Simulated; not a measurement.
# In3Tb3Pd3, PBE: a self-consistent calculation at fixed positions

Program: an electronic-structure code (development build), plane waves with its own PAW datasets. The cell is a known structure type with other elements put in, then strained and with its atoms displaced. It was generated, and needn't be a real material.

## Input

Lengths are in Å, energies in eV and positions fractional. Keys for the starting density, mixing and convergence are left out.

```yaml
crystal:
  lattice:
    - [3.809246, 6.236009, 0.001034]
    - [-4.050223, 6.375137, -0.003991]
    - [0.002581, -0.000877, 3.882228]
  atoms:
    - { symbol: In, position: [0.253721, 0.750385, 0.993006] }
    - { symbol: In, position: [0.756312, 0.002553, 0.980782] }
    - { symbol: In, position: [0.003639, 0.228374, 0.017776] }
    - { symbol: Tb, position: [0.582439, 0.421033, 0.482017] }
    - { symbol: Tb, position: [0.428526, 0.990909, 0.529708] }
    - { symbol: Tb, position: [0.001534, 0.577035, 0.473679] }
    - { symbol: Pd, position: [0.012211, 0.997448, 0.52361] }
    - { symbol: Pd, position: [0.330615, 0.346421, 0.016824] }
    - { symbol: Pd, position: [0.67176, 0.655105, 0.020491] }
kpoints:
  mp_grid: { grid: [3, 3, 5], shift: [0.0, 0.5, 0.0] }
magnetization:
  spin_polarized: false
scf:
  occupations: { method: fermi_dirac }
  lower_state_search: "off"
hamiltonian:
  pseudopotentials: { kind: paw }
  xc: pbe
basis:
  ecutwfc: 420
```

## Result

- Free energy: -67534.4319 eV per cell, -7503.8258 eV per atom (its zero depends on the PAW datasets)
- Energy extrapolated to zero smearing: -67533.1792 eV per cell
- Valence electrons: 150
- k-points at the start of the run: 23
- Spin: not polarised

Electrons near each atom are the smooth valence density's integral over a sphere (radii in Å: In 1.40, Tb 1.40, Pd 1.40). The spheres may overlap, only waves up to 11 Å⁻¹ are summed, and the values aren't ionic charges.

| Atom | Electrons |
|---|---|
| In 1 | 11.65 |
| In 2 | 11.64 |
| In 3 | 11.67 |
| Tb 4 | 16.95 |
| Tb 5 | 16.89 |
| Tb 6 | 16.91 |
| Pd 7 | 17.56 |
| Pd 8 | 17.36 |
| Pd 9 | 17.38 |

Long-wave Fourier components of the smooth valence density, as its integral over the cell times exp(-iG·r), in electrons:

| h k l | d, Å | Re | Im |
|---|---|---|---|
| 0 1 0 | 6.780 | -2.05 | 1.06 |
| 1 0 0 | 6.559 | -0.69 | -0.54 |
| 1 1 0 | 6.303 | 2.10 | -1.58 |
| 1 -1 0 | 3.928 | 16.0 | -6.15 |
| 0 0 1 | 3.882 | 0.41 | -1.98 |
| 1 2 0 | 3.763 | 16.6 | -9.93 |
| 2 1 0 | 3.650 | 16.0 | 4.96 |
| 0 2 0 | 3.390 | 22.3 | -0.34 |
| 0 1 -1 | 3.371 | -6.92 | -10.6 |
| 0 1 1 | 3.367 | -8.72 | 9.20 |
| 1 0 1 | 3.342 | -5.15 | -0.47 |
| 1 0 -1 | 3.340 | -8.05 | 0.62 |
| 1 1 -1 | 3.306 | -5.06 | -0.76 |
| 1 1 1 | 3.305 | -4.96 | 3.02 |

This state isn't known to be the ground state.
